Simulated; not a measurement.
# La2Se2F2, r2SCAN: a self-consistent calculation at fixed positions

Program: an electronic-structure code (development build), plane waves with its own PAW datasets. The cell is a known structure type with other elements put in, at an estimated volume. It was generated, and needn't be a real material.

## Input

Lengths are in Å, energies in eV and positions fractional. Keys for the starting density, mixing and convergence are left out.

```yaml
crystal:
  lattice:
    - [4.104818, 0.0, 0.0]
    - [0.0, 4.104818, 0.0]
    - [0.0, 0.0, 7.109788]
  atoms:
    - { symbol: La, position: [0.25, 0.25, 0.23005] }
    - { symbol: La, position: [0.75, 0.75, 0.76995] }
    - { symbol: Se, position: [0.25, 0.25, 0.6504] }
    - { symbol: Se, position: [0.75, 0.75, 0.3496] }
    - { symbol: F, position: [0.75, 0.25, 0.0] }
    - { symbol: F, position: [0.25, 0.75, 0.0] }
kpoints:
  mp_grid: { grid: [5, 5, 3], shift: [0.0, 0.0, 0.0] }
magnetization:
  spin_polarized: false
scf:
  occupations: { method: cold, width: 0.0257 }
  lower_state_search: "off"
hamiltonian:
  pseudopotentials: { kind: paw }
  xc: r2scan
basis:
  ecutwfc: 500
```

## Result

- Free energy: -25119.2253 eV per cell, -4186.5375 eV per atom (its zero depends on the PAW datasets)
- Energy extrapolated to zero smearing: -25119.2253 eV per cell
- Valence electrons: 68
- k-points at the start of the run: 12
- Spin: not polarised

Electrons near each atom are the smooth valence density's integral over a sphere (radii in Å: La 1.40, Se 1.40, F 0.96). The spheres may overlap, only waves up to 11 Å⁻¹ are summed, and the values aren't ionic charges.

| Atom | Electrons |
|---|---|
| La 1 | 8.11 |
| La 2 | 8.11 |
| Se 3 | 15.23 |
| Se 4 | 15.23 |
| F 5 | 6.74 |
| F 6 | 6.74 |

Long-wave Fourier components of the smooth valence density, as its integral over the cell times exp(-iG·r), in electrons:

| h k l | d, Å | Re | Im |
|---|---|---|---|
| 0 0 1 | 7.110 | -1.82 | 0.00 |
| 0 0 2 | 3.555 | -5.69 | 0.00 |
| 0 1 1 | 3.555 | 9.57 | 0.00 |
| 0 1 -1 | 3.555 | -9.57 | 0.00 |
| 1 0 1 | 3.555 | 9.57 | 0.00 |
| 1 0 -1 | 3.555 | -9.57 | 0.00 |
| 1 1 0 | 2.902 | -18.2 | 0.00 |
| 1 -1 0 | 2.902 | 18.2 | 0.00 |
| 0 1 2 | 2.687 | -20.8 | 0.00 |
| 0 1 -2 | 2.687 | 20.8 | 0.00 |
| 1 0 2 | 2.687 | -20.8 | 0.00 |
| 1 0 -2 | 2.687 | 20.8 | 0.00 |
| 1 1 1 | 2.687 | 21.4 | 0.00 |
| 1 1 -1 | 2.687 | 21.4 | 0.00 |

This state isn't known to be the ground state.
